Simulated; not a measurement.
# Lu6Sb2Mg, a composed functional: a self-consistent calculation at fixed positions

Program: an electronic-structure code (development build), plane waves with its own PAW datasets. The cell is a known structure type with other elements put in, at an estimated volume, with no exact symmetry. It was generated, and needn't be a real material.

## Input

Lengths are in Å, energies in eV and positions fractional. Keys for the starting density, mixing and convergence are left out.

```yaml
crystal:
  lattice:
    - [7.81868298, -0.02538168, 0.01174044]
    - [-3.93132202, 6.93000739, -0.0685438]
    - [0.00604792, -0.03727755, 4.0431606]
  atoms:
    - { symbol: Lu, position: [0.590972, 0.988897, 0.505957] }
    - { symbol: Lu, position: [0.384879, 0.38579, 0.488316] }
    - { symbol: Lu, position: [0.982026, 0.601409, 0.485512] }
    - { symbol: Sb, position: [0.336444, 0.657474, 0.999106] }
    - { symbol: Sb, position: [0.671412, 0.327835, 0.966219] }
    - { symbol: Lu, position: [0.23367, 0.988955, 0.987885] }
    - { symbol: Lu, position: [0.774403, 0.769405, 0.005204] }
    - { symbol: Lu, position: [0.995979, 0.245618, 0.988286] }
    - { symbol: Mg, position: [0.980712, 0.000143, 0.477657] }
kpoints:
  mp_grid: { grid: [3, 3, 5], shift: [0.0, 0.5, 0.5] }
magnetization:
  spin_polarized: false
scf:
  occupations: { method: fermi_dirac }
  lower_state_search: "off"
hamiltonian:
  pseudopotentials: { kind: paw }
  xc: { exchange: { pbe: 0.41, rpbe: 0.59 }, correlation: vwn5 }
basis:
  ecutwfc: 420
```

## Result

- Free energy: -103975.4584 eV per cell, -11552.8287 eV per atom (its zero depends on the PAW datasets)
- Energy extrapolated to zero smearing: -103975.2742 eV per cell
- Valence electrons: 190
- k-points at the start of the run: 23
- Spin: not polarised

Electrons near each atom are the smooth valence density's integral over a sphere (radii in Å: Lu 1.40, Sb 1.40, Mg 1.40). The spheres may overlap, only waves up to 11 Å⁻¹ are summed, and the values aren't ionic charges.

| Atom | Electrons |
|---|---|
| Lu 1 | 22.90 |
| Lu 2 | 22.87 |
| Lu 3 | 22.91 |
| Sb 4 | 13.39 |
| Sb 5 | 13.40 |
| Lu 6 | 23.00 |
| Lu 7 | 23.09 |
| Lu 8 | 23.04 |
| Mg 9 | 9.52 |

Long-wave Fourier components of the smooth valence density, as its integral over the cell times exp(-iG·r), in electrons:

| h k l | d, Å | Re | Im |
|---|---|---|---|
| 0 1 0 | 6.916 | 9.14 | 0.97 |
| 1 -1 0 | 6.825 | 7.56 | -0.42 |
| 1 0 0 | 6.788 | 11.1 | 1.70 |
| 0 0 1 | 4.043 | 13.9 | 1.05 |
| 1 -2 0 | 3.983 | -15.3 | 4.78 |
| 1 1 0 | 3.961 | -16.6 | 6.56 |
| 2 -1 0 | 3.909 | -7.46 | -10.2 |
| 0 1 -1 | 3.518 | 10.2 | -1.56 |
| 1 -1 1 | 3.496 | 12.2 | -2.71 |
| 1 0 -1 | 3.483 | 18.0 | 1.58 |
| 1 0 1 | 3.463 | 16.3 | -2.30 |
| 0 1 1 | 3.463 | 17.7 | 3.12 |
| 1 -1 -1 | 3.461 | 11.6 | 4.30 |
| 0 2 0 | 3.458 | 6.10 | 8.33 |

This state isn't known to be the ground state.
